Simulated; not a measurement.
# Ag4Ta2Se8K2, PBE: a self-consistent calculation at fixed positions

Program: an electronic-structure code (development build), plane waves with its own PAW datasets. The cell is a slab in vacuum. It was generated, and needn't be a real material.

## Input

Lengths are in Å, energies in eV and positions fractional. Keys for the starting density, mixing and convergence are left out.

```yaml
crystal:
  lattice:
    - [18.041726, 0.0, 0.0]
    - [0.884494, 5.581785, 0.0]
    - [0.0, 0.0, 20.43178959]
  atoms:
    - { symbol: Ag, position: [0.101636, 0.892327, 0.4684344] }
    - { symbol: Ag, position: [0.454578, 0.212398, 0.59206353] }
    - { symbol: Ta, position: [0.106325, 0.385629, 0.46500808] }
    - { symbol: Ta, position: [0.447163, 0.716291, 0.5859073] }
    - { symbol: Se, position: [0.165626, 0.57244, 0.54228381] }
    - { symbol: Se, position: [0.383287, 0.981535, 0.50222042] }
    - { symbol: K, position: [0.581286, 0.890032, 0.43820179] }
    - { symbol: K, position: [0.326022, 0.512587, 0.43319015] }
    - { symbol: Se, position: [0.687385, 0.809619, 0.56873409] }
    - { symbol: Se, position: [0.858108, 0.718528, 0.47735026] }
    - { symbol: Ag, position: [0.776644, 0.4904, 0.52314251] }
    - { symbol: Ag, position: [0.960715, 0.372962, 0.42946356] }
    - { symbol: Se, position: [0.206069, 0.067319, 0.40793648] }
    - { symbol: Se, position: [0.708075, 0.338346, 0.43660903] }
    - { symbol: Se, position: [0.016986, 0.161411, 0.51209208] }
    - { symbol: Se, position: [0.527191, 0.389243, 0.5358511] }
kpoints:
  mp_grid: { grid: [1, 3, 1], shift: [0.5, 0.0, 0.0] }
magnetization:
  spin_polarized: false
scf:
  occupations: { method: fermi_dirac }
hamiltonian:
  pseudopotentials: { kind: paw }
  xc: pbe
basis:
  ecutwfc: 420
efield:
  axis: 3
  dipole_correction: true
```

## Result

- Free energy: -97048.6176 eV per cell, -6065.5386 eV per atom (its zero depends on the PAW datasets)
- Energy extrapolated to zero smearing: -97048.3789 eV per cell
- Valence electrons: 248
- k-points at the start of the run: 2
- Spin: not polarised

Electrons near each atom are the smooth valence density's integral over a sphere (radii in Å: Ag 1.40, Ta 1.40, Se 1.40, K 1.40). The spheres may overlap, only waves up to 11 Å⁻¹ are summed, and the values aren't ionic charges.

| Atom | Electrons |
|---|---|
| Ag 1 | 18.48 |
| Ag 2 | 18.41 |
| Ta 3 | 11.34 |
| Ta 4 | 11.06 |
| Se 5 | 15.22 |
| Se 6 | 15.05 |
| K 7 | 7.80 |
| K 8 | 7.80 |
| Se 9 | 14.78 |
| Se 10 | 14.92 |
| Ag 11 | 18.22 |
| Ag 12 | 18.20 |
| Se 13 | 14.98 |
| Se 14 | 14.84 |
| Se 15 | 15.63 |
| Se 16 | 15.47 |

Long-wave Fourier components of the smooth valence density, as its integral over the cell times exp(-iG·r), in electrons:

| h k l | d, Å | Re | Im |
|---|---|---|---|
| 0 0 1 | 20.432 | -230 | -3.10 |
| 1 0 0 | 17.819 | 5.32 | -4.96 |
| 1 0 1 | 13.430 | -13.2 | -25.7 |
| 1 0 -1 | 13.430 | -3.92 | 31.8 |
| 0 0 2 | 10.216 | 181 | 6.16 |
| 2 0 0 | 8.910 | 13.6 | -15.8 |
| 1 0 2 | 8.863 | 24.3 | 50.4 |
| 1 0 -2 | 8.863 | 8.96 | -47.4 |
| 2 0 1 | 8.167 | -20.4 | 28.2 |
| 2 0 -1 | 8.167 | -4.34 | 2.12 |
| 0 0 3 | 6.811 | -116 | -8.75 |
| 2 0 2 | 6.715 | 21.7 | -33.3 |
| 2 0 -2 | 6.715 | -3.24 | 7.30 |
| 1 0 3 | 6.362 | -34.1 | -61.4 |

This state isn't known to be the ground state.
